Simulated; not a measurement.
# Co2Zn2, r2SCAN: a self-consistent calculation at fixed positions

Program: an electronic-structure code (development build), plane waves with its own PAW datasets. The cell is a slab in vacuum. It was generated, and needn't be a real material.

## Input

Lengths are in Å, energies in eV and positions fractional. Keys for the starting density, mixing and convergence are left out.

```yaml
crystal:
  lattice:
    - [2.693623, 0.0, 0.0]
    - [-1.1e-05, 2.69359, 0.0]
    - [0.0, 0.0, 20.11702]
  atoms:
    - { symbol: Co, position: [0.929524, 0.004863, 0.038765] }
    - { symbol: Co, position: [0.985268, 0.097895, 0.20419] }
    - { symbol: Zn, position: [0.49279, 0.477478, 0.123033] }
    - { symbol: Zn, position: [0.546489, 0.481929, 0.281793] }
kpoints:
  mp_grid: { grid: [7, 7, 1], shift: [0.0, 0.0, 0.0] }
magnetization:
  spin_polarized: false
scf:
  occupations: { method: fermi_dirac }
  lower_state_search: "off"
hamiltonian:
  pseudopotentials: { kind: paw }
  xc: r2scan
basis:
  ecutwfc: 500
```

## Result

- Free energy: -16911.1069 eV per cell, -4227.7767 eV per atom (its zero depends on the PAW datasets)
- Energy extrapolated to zero smearing: -16910.9842 eV per cell
- Valence electrons: 58
- k-points at the start of the run: 25
- Spin: not polarised

Electrons near each atom are the smooth valence density's integral over a sphere (radii in Å: Co 1.39, Zn 1.40). The spheres may overlap, only waves up to 11 Å⁻¹ are summed, and the values aren't ionic charges.

| Atom | Electrons |
|---|---|
| Co 1 | 16.40 |
| Co 2 | 16.99 |
| Zn 3 | 11.77 |
| Zn 4 | 11.52 |

Long-wave Fourier components of the smooth valence density, as its integral over the cell times exp(-iG·r), in electrons:

| h k l | d, Å | Re | Im |
|---|---|---|---|
| 0 0 1 | 20.117 | 27.3 | -40.2 |
| 0 0 2 | 10.059 | -9.63 | -23.8 |
| 0 0 3 | 6.706 | -1.60 | 0.77 |
| 0 0 4 | 5.029 | 11.5 | -6.61 |
| 0 0 5 | 4.023 | 3.63 | -14.2 |
| 0 0 6 | 3.353 | -0.58 | -9.15 |
| 0 0 7 | 2.874 | 0.54 | -9.77 |
| 1 0 0 | 2.694 | 7.06 | 8.11 |
| 0 1 0 | 2.694 | 5.84 | -9.31 |
| 1 0 1 | 2.670 | 13.7 | 3.47 |
| 1 0 -1 | 2.670 | 5.19 | 5.56 |
| 0 1 1 | 2.670 | 1.71 | -1.96 |
| 0 1 -1 | 2.670 | 18.4 | -3.88 |
| 1 0 2 | 2.602 | 7.84 | -4.93 |

This state isn't known to be the ground state.
